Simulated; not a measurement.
# Te2Yb2, PBE: a self-consistent calculation at fixed positions

Program: an electronic-structure code (development build), plane waves with its own PAW datasets. The cell is strained, with displaced atoms. It was generated, and needn't be a real material.

## Input

Lengths are in Å, energies in eV and positions fractional. Keys for the starting density, mixing and convergence are left out.

```yaml
crystal:
  lattice:
    - [-3.163061, 0.011313, 3.171905]
    - [3.17849, 0.02834, 3.187334]
    - [0.017026, 6.441941, 0.039653]
  atoms:
    - { symbol: Te, position: [0.001372, 0.994141, 0.992599] }
    - { symbol: Te, position: [0.504906, 0.499971, 0.513829] }
    - { symbol: Yb, position: [0.00696, 0.018923, 0.511443] }
    - { symbol: Yb, position: [0.52191, 0.507293, 0.99309] }
kpoints:
  mp_grid: { grid: [4, 4, 3], shift: [0.0, 0.5, 0.0] }
magnetization:
  spin_polarized: false
scf:
  occupations: { method: fermi_dirac }
  lower_state_search: "off"
hamiltonian:
  pseudopotentials: { kind: paw }
  xc: pbe
basis:
  ecutwfc: 420
```

## Result

- Free energy: -41556.0001 eV per cell, -10389.0000 eV per atom (its zero depends on the PAW datasets)
- Energy extrapolated to zero smearing: -41555.9438 eV per cell
- Valence electrons: 80
- k-points at the start of the run: 24
- Spin: not polarised

Electrons near each atom are the smooth valence density's integral over a sphere (radii in Å: Te 1.40, Yb 1.40). The spheres may overlap, only waves up to 11 Å⁻¹ are summed, and the values aren't ionic charges.

| Atom | Electrons |
|---|---|
| Te 1 | 14.24 |
| Te 2 | 14.24 |
| Yb 3 | 22.01 |
| Yb 4 | 22.01 |

Long-wave Fourier components of the smooth valence density, as the integral over the cell of the density times exp(-iG·r), in electrons:

| h k l | d, Å | Re | Im |
|---|---|---|---|
| 0 0 1 | 6.441 | 0.07 | 4.39 |
| 0 1 0 | 4.501 | -0.13 | -0.98 |
| 1 0 0 | 4.479 | 0.17 | 2.13 |
| 0 1 1 | 3.711 | -14.2 | 3.50 |
| 1 0 1 | 3.686 | -14.3 | 2.96 |
| 1 0 -1 | 3.669 | -14.1 | 2.80 |
| 0 1 -1 | 3.668 | -14.4 | 3.35 |
| 0 0 2 | 3.221 | 53.8 | -1.77 |
| 1 1 0 | 3.179 | 53.3 | -5.89 |
| 1 -1 0 | 3.171 | 53.6 | -1.04 |
| 1 1 1 | 2.865 | 0.32 | 3.24 |
| 1 -1 -1 | 2.851 | 0.00 | -5.85 |
| 1 -1 1 | 2.839 | 0.05 | 0.27 |
| 1 1 -1 | 2.837 | -0.33 | -2.84 |

This state isn't known to be the ground state.
